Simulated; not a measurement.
# Er2Sc2Ni2S6, r2SCAN: a self-consistent calculation at fixed positions

Program: an electronic-structure code (development build), plane waves with its own PAW datasets. The cell is a slab in vacuum. It was generated, and needn't be a real material.

## Input

Lengths are in Å, energies in eV and positions fractional. Keys for the starting density, mixing and convergence are left out.

```yaml
crystal:
  lattice:
    - [9.960079, 0.0, 0.0]
    - [0.45913, 12.857765, 0.0]
    - [0.0, 0.0, 17.20467392]
  atoms:
    - { symbol: Er, position: [0.000552, 0.74745, 0.49977528] }
    - { symbol: Er, position: [0.498428, 0.733854, 0.49651833] }
    - { symbol: Sc, position: [0.750509, 0.501423, 0.49924369] }
    - { symbol: Sc, position: [0.255036, 0.997535, 0.49405179] }
    - { symbol: Ni, position: [0.76178, 0.217898, 0.50561655] }
    - { symbol: Ni, position: [0.244974, 0.27418, 0.4968004] }
    - { symbol: S, position: [0.937942, 0.116255, 0.50594821] }
    - { symbol: S, position: [0.440332, 0.395251, 0.50086403] }
    - { symbol: S, position: [0.058804, 0.38804, 0.50270211] }
    - { symbol: S, position: [0.562421, 0.118096, 0.50214185] }
    - { symbol: S, position: [0.754346, 0.831843, 0.50124296] }
    - { symbol: S, position: [0.252969, 0.6762, 0.49886011] }
kpoints:
  mp_grid: { grid: [2, 2, 1], shift: [0.5, 0.5, 0.0] }
magnetization:
  spin_polarized: false
scf:
  occupations: { method: fermi_dirac }
  lower_state_search: standard
hamiltonian:
  pseudopotentials: { kind: paw }
  xc: r2scan
efield:
  axis: 3
  dipole_correction: true
  amplitude: 0.256
basis:
  ecutwfc: 500
```

## Result

- Free energy: -45589.5997 eV per cell, -3799.1333 eV per atom (its zero depends on the PAW datasets)
- Energy extrapolated to zero smearing: -45588.8277 eV per cell
- Valence electrons: 138
- k-points at the start of the run: 2
- Spin: not polarised

Electrons near each atom are the smooth valence density's integral over a sphere (radii in Å: Er 1.40, Sc 1.40, Ni 1.38, S 1.32). The spheres may overlap, only waves up to 11 Å⁻¹ are summed, and the values aren't ionic charges.

| Atom | Electrons |
|---|---|
| Er 1 | 19.87 |
| Er 2 | 19.85 |
| Sc 3 | 9.06 |
| Sc 4 | 9.07 |
| Ni 5 | 17.20 |
| Ni 6 | 16.98 |
| S 7 | 5.08 |
| S 8 | 4.93 |
| S 9 | 5.00 |
| S 10 | 4.96 |
| S 11 | 5.17 |
| S 12 | 5.27 |

Long-wave Fourier components of the smooth valence density, as its integral over the cell times exp(-iG·r), in electrons:

| h k l | d, Å | Re | Im |
|---|---|---|---|
| 0 0 1 | 17.205 | -135 | -0.41 |
| 0 1 0 | 12.858 | -1.79 | 2.62 |
| 0 1 1 | 10.299 | 2.81 | -2.51 |
| 0 1 -1 | 10.299 | 0.74 | -2.65 |
| 1 0 0 | 9.954 | 1.55 | -0.08 |
| 1 0 1 | 8.616 | -2.96 | 0.72 |
| 1 0 -1 | 8.616 | -0.14 | -0.56 |
| 0 0 2 | 8.602 | 128 | 0.73 |
| 1 1 0 | 8.010 | 2.39 | -3.10 |
| 1 -1 0 | 7.738 | 1.35 | 0.54 |
| 1 1 1 | 7.262 | -3.19 | 4.06 |
| 1 1 -1 | 7.262 | -1.50 | 2.28 |
| 0 1 2 | 7.150 | -3.68 | 2.35 |
| 0 1 -2 | 7.150 | 0.23 | 2.60 |

This state isn't known to be the ground state.
